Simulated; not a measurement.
# Rh2Pd4, LDA: a self-consistent calculation at fixed positions

Program: an electronic-structure code (development build), plane waves with its own PAW datasets. The cell is a known structure type with other elements put in, at an estimated volume. It was generated, and needn't be a real material.

## Input

Lengths are in Å, energies in eV and positions fractional. Keys for the starting density, mixing and convergence are left out.

```yaml
crystal:
  lattice:
    - [5.09786792, 0.0, 0.0]
    - [0.0, 5.09786792, 0.0]
    - [0.0, 0.0, 3.57419976]
  atoms:
    - { symbol: Rh, position: [0.0, 0.0, 0.0] }
    - { symbol: Rh, position: [0.5, 0.5, 0.5] }
    - { symbol: Pd, position: [0.3077, 0.3077, 0.0] }
    - { symbol: Pd, position: [0.1923, 0.8077, 0.5] }
    - { symbol: Pd, position: [0.6923, 0.6923, 0.0] }
    - { symbol: Pd, position: [0.8077, 0.1923, 0.5] }
kpoints:
  mp_grid: { grid: [4, 4, 5], shift: [0.0, 0.0, 0.5] }
magnetization:
  spin_polarized: false
scf:
  occupations: { method: fermi_dirac }
  lower_state_search: "off"
hamiltonian:
  pseudopotentials: { kind: paw }
  xc: lda
basis:
  ecutwfc: 420
```

## Result

- Free energy: -39925.0413 eV per cell, -6654.1735 eV per atom (its zero depends on the PAW datasets)
- Energy extrapolated to zero smearing: -39924.9001 eV per cell
- Valence electrons: 106
- k-points at the start of the run: 18
- Spin: not polarised

Electrons near each atom are the smooth valence density's integral over a sphere (radii in Å: Rh 1.40, Pd 1.40). The spheres may overlap, only waves up to 11 Å⁻¹ are summed, and the values aren't ionic charges.

| Atom | Electrons |
|---|---|
| Rh 1 | 17.55 |
| Rh 2 | 17.55 |
| Pd 3 | 17.87 |
| Pd 4 | 17.87 |
| Pd 5 | 17.87 |
| Pd 6 | 17.87 |

Long-wave Fourier components of the smooth valence density, as its integral over the cell times exp(-iG·r), in electrons:

| h k l | d, Å | Re | Im |
|---|---|---|---|
| 1 1 0 | 3.605 | 30.8 | 0.00 |
| 1 -1 0 | 3.605 | 30.8 | 0.00 |
| 0 1 1 | 2.927 | 4.72 | 0.00 |
| 0 1 -1 | 2.927 | 4.72 | 0.00 |
| 1 0 1 | 2.927 | 4.72 | 0.00 |
| 1 0 -1 | 2.927 | 4.72 | 0.00 |
| 0 2 0 | 2.549 | -11.6 | 0.00 |
| 2 0 0 | 2.549 | -11.6 | 0.00 |
| 1 1 1 | 2.538 | -34.8 | 0.00 |
| 1 1 -1 | 2.538 | -34.8 | 0.00 |
| 1 -1 1 | 2.538 | 34.8 | 0.00 |
| 1 -1 -1 | 2.538 | 34.8 | 0.00 |
| 1 2 0 | 2.280 | 21.9 | 0.00 |
| 1 -2 0 | 2.280 | -21.9 | 0.00 |

This state isn't known to be the ground state.
